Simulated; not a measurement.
# NiCd2Cs2Br4, r2SCAN: a self-consistent calculation at fixed positions

Program: an electronic-structure code (development build), plane waves with its own PAW datasets. The cell is a known structure type with other elements put in, at an estimated volume. It was generated, and needn't be a real material.

## Input

Lengths are in Å, energies in eV and positions fractional. Keys for the starting density, mixing and convergence are left out.

```yaml
crystal:
  lattice:
    - [-4.082757, 4.082757, 4.369237]
    - [4.082757, -4.082757, 4.369237]
    - [4.082757, 4.082757, -4.369237]
  atoms:
    - { symbol: Ni, position: [0.0, 0.0, 0.0] }
    - { symbol: Cd, position: [0.34815, 0.34815, 0.0] }
    - { symbol: Cd, position: [0.65185, 0.65185, 0.0] }
    - { symbol: Cs, position: [0.75, 0.25, 0.5] }
    - { symbol: Cs, position: [0.25, 0.75, 0.5] }
    - { symbol: Br, position: [0.20356, 0.20356, 0.40712] }
    - { symbol: Br, position: [0.20356, 0.79644, 0.0] }
    - { symbol: Br, position: [0.79644, 0.79644, 0.59288] }
    - { symbol: Br, position: [0.79644, 0.20356, 0.0] }
kpoints:
  mp_grid: { grid: [3, 3, 3], shift: [0.0, 0.0, 0.0] }
magnetization:
  spin_polarized: false
scf:
  occupations: { method: fermi_dirac }
  lower_state_search: "off"
hamiltonian:
  pseudopotentials: { kind: paw }
  xc: r2scan
basis:
  ecutwfc: 500
```

## Result

- Free energy: -44933.1633 eV per cell, -4992.5737 eV per atom (its zero depends on the PAW datasets)
- Energy extrapolated to zero smearing: -44933.0847 eV per cell
- Valence electrons: 104
- k-points at the start of the run: 6
- Spin: not polarised

Electrons near each atom are the smooth valence density's integral over a sphere (radii in Å: Ni 1.38, Cd 1.40, Cs 1.40, Br 1.40). The spheres may overlap, only waves up to 11 Å⁻¹ are summed, and the values aren't ionic charges.

| Atom | Electrons |
|---|---|
| Ni 1 | 17.67 |
| Cd 2 | 18.66 |
| Cd 3 | 18.66 |
| Cs 4 | 6.68 |
| Cs 5 | 6.68 |
| Br 6 | 6.16 |
| Br 7 | 6.16 |
| Br 8 | 6.16 |
| Br 9 | 6.16 |

Long-wave Fourier components of the smooth valence density, as its integral over the cell times exp(-iG·r), in electrons:

| h k l | d, Å | Re | Im |
|---|---|---|---|
| 0 1 0 | 5.966 | 2.51 | 0.00 |
| 0 1 -1 | 5.966 | 2.51 | 0.00 |
| 1 0 0 | 5.966 | 2.51 | 0.00 |
| 1 0 -1 | 5.966 | 2.51 | 0.00 |
| 0 0 1 | 5.774 | 40.9 | 0.00 |
| 1 -1 0 | 5.774 | 40.9 | 0.00 |
| 1 1 -1 | 4.369 | 13.2 | 0.00 |
| 1 -1 1 | 4.083 | 41.7 | 0.00 |
| 1 -1 -1 | 4.083 | 41.7 | 0.00 |
| 0 2 -1 | 3.484 | 13.6 | 0.00 |
| 1 1 0 | 3.484 | 13.6 | 0.00 |
| 1 1 -2 | 3.484 | 13.6 | 0.00 |
| 2 0 -1 | 3.484 | 13.6 | 0.00 |
| 0 1 1 | 3.369 | -5.89 | 0.00 |

This state isn't known to be the ground state.
